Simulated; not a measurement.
# Cs2Ag4Br4Si2Sr, a composed functional: a self-consistent calculation at fixed positions

Program: an electronic-structure code (development build), plane waves with its own PAW datasets. The cell is a stack of two films. It was generated, and needn't be a real material.

## Input

Lengths are in Å, energies in eV and positions fractional. Keys for the starting density, mixing and convergence are left out.

```yaml
crystal:
  lattice:
    - [5.262888, 0.003387, 0.039177]
    - [0.002937, 4.359087, -0.092195]
    - [0.123264, -0.334507, 15.941095]
  atoms:
    - { symbol: Cs, position: [0.434863, 0.726736, 0.127739] }
    - { symbol: Cs, position: [0.95489, 0.185392, 0.607477] }
    - { symbol: Ag, position: [0.992201, 0.178013, 0.296152] }
    - { symbol: Ag, position: [0.456103, 0.698022, 0.434447] }
    - { symbol: Br, position: [0.451777, 0.738143, 0.613346] }
    - { symbol: Br, position: [0.958301, 0.210628, 0.10037] }
    - { symbol: Br, position: [0.445899, 0.227584, 0.319587] }
    - { symbol: Br, position: [0.996441, 0.71044, 0.402509] }
    - { symbol: Si, position: [0.149918, 0.756564, 0.884149] }
    - { symbol: Si, position: [0.144654, 0.754885, 0.76626] }
    - { symbol: Ag, position: [0.631553, 0.778871, 0.954278] }
    - { symbol: Ag, position: [0.125116, 0.257006, 0.948334] }
    - { symbol: Sr, position: [0.594374, 0.213918, 0.817631] }
kpoints:
  mp_grid: { grid: [4, 4, 2], shift: [0.0, 0.5, 0.0] }
magnetization:
  spin_polarized: false
scf:
  occupations: { method: fermi_dirac }
  lower_state_search: "off"
hamiltonian:
  pseudopotentials: { kind: paw }
  xc:
    exchange: { pbe: { weight: 1.0, kappa: 1.094, mu: 0.1271 } }
    correlation: { pbe: { weight: 1.0, beta: 0.0836 } }
basis:
  ecutwfc: 420
```

## Result

- Free energy: -56837.8209 eV per cell, -4372.1401 eV per atom (its zero depends on the PAW datasets)
- Energy extrapolated to zero smearing: -56837.7579 eV per cell
- Valence electrons: 140
- k-points at the start of the run: 16
- Spin: not polarised

Electrons near each atom are the smooth valence density's integral over a sphere (radii in Å: Cs 1.40, Ag 1.40, Br 1.40, Si 1.40, Sr 1.40). The spheres may overlap, only waves up to 11 Å⁻¹ are summed, and the values aren't ionic charges.

| Atom | Electrons |
|---|---|
| Cs 1 | 6.72 |
| Cs 2 | 6.72 |
| Ag 3 | 18.00 |
| Ag 4 | 17.99 |
| Br 5 | 6.08 |
| Br 6 | 6.12 |
| Br 7 | 6.18 |
| Br 8 | 6.16 |
| Si 9 | 3.87 |
| Si 10 | 3.57 |
| Ag 11 | 17.99 |
| Ag 12 | 18.20 |
| Sr 13 | 8.03 |

Long-wave Fourier components of the smooth valence density, as its integral over the cell times exp(-iG·r), in electrons:

| h k l | d, Å | Re | Im |
|---|---|---|---|
| 0 0 1 | 15.929 | 11.6 | -9.40 |
| 0 0 2 | 7.965 | 20.0 | 37.6 |
| 0 0 3 | 5.310 | 23.5 | 15.8 |
| 1 0 0 | 5.262 | -1.04 | -6.10 |
| 1 0 1 | 5.020 | 3.12 | -4.58 |
| 1 0 -1 | 4.974 | 9.52 | 13.0 |
| 1 0 2 | 4.422 | -11.7 | -4.93 |
| 1 0 -2 | 4.360 | -17.4 | 1.23 |
| 0 1 0 | 4.356 | 7.13 | -0.90 |
| 0 1 -1 | 4.248 | 10.4 | -10.3 |
| 0 1 1 | 4.158 | -0.40 | -13.2 |
| 0 0 4 | 3.982 | -6.60 | 15.7 |
| 0 1 -2 | 3.892 | -8.04 | 25.5 |
| 1 0 3 | 3.767 | 14.6 | 19.9 |

This state isn't known to be the ground state.
